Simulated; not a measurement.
# CaSe, B3LYP: a self-consistent calculation at fixed positions

Program: an electronic-structure code (development build), plane waves with its own PAW datasets. The cell is a known structure type with other elements put in, at an estimated volume. It was generated, and needn't be a real material.

## Input

Lengths are in Å, energies in eV and positions fractional. Keys for the starting density, mixing and convergence are left out.

```yaml
crystal:
  lattice:
    - [0.0, 3.081131, 3.081131]
    - [3.081131, 0.0, 3.081131]
    - [3.081131, 3.081131, 0.0]
  atoms:
    - { symbol: Ca, position: [0.0, 0.0, 0.0] }
    - { symbol: Se, position: [0.5, 0.5, 0.5] }
kpoints:
  mp_grid: { grid: [3, 3, 3], shift: [0, 0, 0] }
magnetization:
  spin_polarized: false
scf:
  occupations: { method: cold, width: 0.0318 }
hamiltonian:
  pseudopotentials: { kind: paw }
  xc: b3lyp
basis:
  ecutwfc: 420
```

## Result

The hybrid ran on the mesh above. Its free energy and density were then corrected to a 5×5×5 mesh, by adding the change that a BLYP run showed between the two meshes.

- Free energy: -7306.6078 eV per cell, -3653.3039 eV per atom (its zero depends on the PAW datasets)
- Valence electrons: 26
- k-points at the start of the run: 4
- Spin: not polarised

Electrons near each atom are the smooth valence density's integral over a sphere (radii in Å: Ca 1.40, Se 1.40). The spheres may overlap, only waves up to 11 Å⁻¹ are summed, and the values aren't ionic charges.

| Atom | Electrons |
|---|---|
| Ca 1 | 8.32 |
| Se 2 | 15.15 |

Long-wave Fourier components of the smooth valence density, as its integral over the cell times exp(-iG·r), in electrons:

| h k l | d, Å | Re | Im |
|---|---|---|---|
| 0 0 1 | 3.558 | -5.85 | 0.00 |
| 0 1 0 | 3.558 | -5.85 | 0.00 |
| 1 0 0 | 3.558 | -5.85 | 0.00 |
| 1 1 1 | 3.558 | -5.85 | 0.00 |
| 0 1 1 | 3.081 | 16.9 | 0.00 |
| 1 0 1 | 3.081 | 16.9 | 0.00 |
| 1 1 0 | 3.081 | 16.9 | 0.00 |
| 0 1 -1 | 2.179 | 12.4 | 0.00 |
| 1 0 -1 | 2.179 | 12.4 | 0.00 |
| 1 1 2 | 2.179 | 12.4 | 0.00 |
| 1 -1 0 | 2.179 | 12.4 | 0.00 |
| 1 2 1 | 2.179 | 12.4 | 0.00 |
| 2 1 1 | 2.179 | 12.4 | 0.00 |
| 1 1 -1 | 1.858 | -3.92 | 0.00 |

This state isn't known to be the ground state.
